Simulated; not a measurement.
# CrKP2S7, PBEsol: a self-consistent calculation at fixed positions

Program: an electronic-structure code (development build), plane waves with its own PAW datasets. The cell is disordered. It was generated, and needn't be a real material.

## Input

Lengths are in Å, energies in eV and positions fractional. Keys for the starting density, mixing and convergence are left out.

```yaml
crystal:
  lattice:
    - [6.377265, -1.102091, -0.449725]
    - [-0.018547, 6.481598, 1.308581]
    - [1.071952, -0.066557, 6.257256]
  atoms:
    - { symbol: Cr, position: [0.635349, 0.767966, 0.364885] }
    - { symbol: K, position: [0.671114, 0.503366, 0.926439] }
    - { symbol: P, position: [0.914573, 0.100428, 0.044033] }
    - { symbol: P, position: [0.011555, 0.621087, 0.481111] }
    - { symbol: S, position: [0.311025, 0.078701, 0.914432] }
    - { symbol: S, position: [0.31113, 0.767982, 0.703165] }
    - { symbol: S, position: [0.986042, 0.961623, 0.660824] }
    - { symbol: S, position: [0.270589, 0.685553, 0.127853] }
    - { symbol: S, position: [0.755013, 0.243376, 0.524118] }
    - { symbol: S, position: [0.295764, 0.381223, 0.576439] }
    - { symbol: S, position: [0.413647, 0.115267, 0.339966] }
kpoints:
  mp_grid: { grid: [3, 3, 3], shift: [0.0, 0.5, 0.0] }
magnetization:
  spin_polarized: false
scf:
  occupations: { method: fermi_dirac }
  lower_state_search: "off"
hamiltonian:
  pseudopotentials: { kind: paw }
  xc: pbesol
basis:
  ecutwfc: 420
```

## Result

- Free energy: -12530.7508 eV per cell, -1139.1592 eV per atom (its zero depends on the PAW datasets)
- Energy extrapolated to zero smearing: -12530.5299 eV per cell
- Valence electrons: 75
- k-points at the start of the run: 14
- Spin: not polarised

Electrons near each atom are the smooth valence density's integral over a sphere (radii in Å: Cr 1.40, K 1.40, P 1.39, S 1.32). The spheres may overlap, only waves up to 11 Å⁻¹ are summed, and the values aren't ionic charges.

| Atom | Electrons |
|---|---|
| Cr 1 | 12.62 |
| K 2 | 7.83 |
| P 3 | 3.84 |
| P 4 | 4.00 |
| S 5 | 4.93 |
| S 6 | 5.01 |
| S 7 | 4.96 |
| S 8 | 4.99 |
| S 9 | 4.92 |
| S 10 | 4.95 |
| S 11 | 4.92 |

Long-wave Fourier components of the smooth valence density, as its integral over the cell times exp(-iG·r), in electrons:

| h k l | d, Å | Re | Im |
|---|---|---|---|
| 0 1 0 | 6.360 | 2.23 | 9.60 |
| 1 0 0 | 6.317 | -9.49 | 1.83 |
| 0 0 1 | 6.181 | -9.82 | -0.89 |
| 1 -1 0 | 5.029 | 4.95 | 0.46 |
| 0 1 1 | 4.977 | 5.46 | -5.55 |
| 1 0 1 | 4.758 | 7.03 | 3.96 |
| 1 0 -1 | 4.142 | -4.55 | -10.0 |
| 1 1 0 | 4.082 | 0.80 | -7.77 |
| 0 1 -1 | 4.035 | -8.40 | -2.26 |
| 1 -1 -1 | 4.008 | -8.11 | -7.77 |
| 1 1 1 | 3.817 | 9.01 | 4.67 |
| 1 -1 1 | 3.802 | 7.10 | -7.99 |
| 0 2 0 | 3.180 | -6.37 | -4.07 |
| 2 0 0 | 3.159 | -9.00 | -3.41 |

This state isn't known to be the ground state.
